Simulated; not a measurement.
# Re3Eu, r2SCAN: a self-consistent calculation at fixed positions

Program: an electronic-structure code (development build), plane waves with its own PAW datasets. The cell is a known structure type with other elements put in, at an estimated volume. It was generated, and needn't be a real material.

## Input

Lengths are in Å, energies in eV and positions fractional. Keys for the starting density, mixing and convergence are left out.

```yaml
crystal:
  lattice:
    - [4.35196093, 0.0, 0.0]
    - [0.0, 4.35196093, 0.0]
    - [0.0, 0.0, 4.35196093]
  atoms:
    - { symbol: Re, position: [0.0, 0.5, 0.5] }
    - { symbol: Re, position: [0.5, 0.0, 0.5] }
    - { symbol: Re, position: [0.5, 0.5, 0.0] }
    - { symbol: Eu, position: [0.0, 0.0, 0.0] }
kpoints:
  mp_grid: { grid: [4, 4, 4], shift: [0.0, 0.0, 0.0] }
magnetization:
  spin_polarized: false
scf:
  occupations: { method: fermi_dirac }
  lower_state_search: standard
hamiltonian:
  pseudopotentials: { kind: paw }
  xc: r2scan
basis:
  ecutwfc: 500
```

## Result

- Free energy: -41410.7036 eV per cell, -10352.6759 eV per atom (its zero depends on the PAW datasets)
- Energy extrapolated to zero smearing: -41410.5622 eV per cell
- Valence electrons: 62
- k-points at the start of the run: 10
- Spin: not polarised

Electrons near each atom are the smooth valence density's integral over a sphere (radii in Å: Re 1.40, Eu 1.40). The spheres may overlap, only waves up to 11 Å⁻¹ are summed, and the values aren't ionic charges.

| Atom | Electrons |
|---|---|
| Re 1 | 13.29 |
| Re 2 | 13.29 |
| Re 3 | 13.29 |
| Eu 4 | 14.90 |

Long-wave Fourier components of the smooth valence density, as its integral over the cell times exp(-iG·r), in electrons:

| h k l | d, Å | Re | Im |
|---|---|---|---|
| 0 0 1 | 4.352 | 1.48 | 0.00 |
| 0 1 0 | 4.352 | 1.48 | 0.00 |
| 1 0 0 | 4.352 | 1.48 | 0.00 |
| 0 1 1 | 3.077 | 1.36 | 0.00 |
| 0 1 -1 | 3.077 | 1.36 | 0.00 |
| 1 0 1 | 3.077 | 1.36 | 0.00 |
| 1 0 -1 | 3.077 | 1.36 | 0.00 |
| 1 1 0 | 3.077 | 1.36 | 0.00 |
| 1 -1 0 | 3.077 | 1.36 | 0.00 |
| 1 1 1 | 2.513 | 27.5 | 0.00 |
| 1 1 -1 | 2.513 | 27.5 | 0.00 |
| 1 -1 1 | 2.513 | 27.5 | 0.00 |
| 1 -1 -1 | 2.513 | 27.5 | 0.00 |
| 0 0 2 | 2.176 | 22.2 | 0.00 |

This state isn't known to be the ground state.
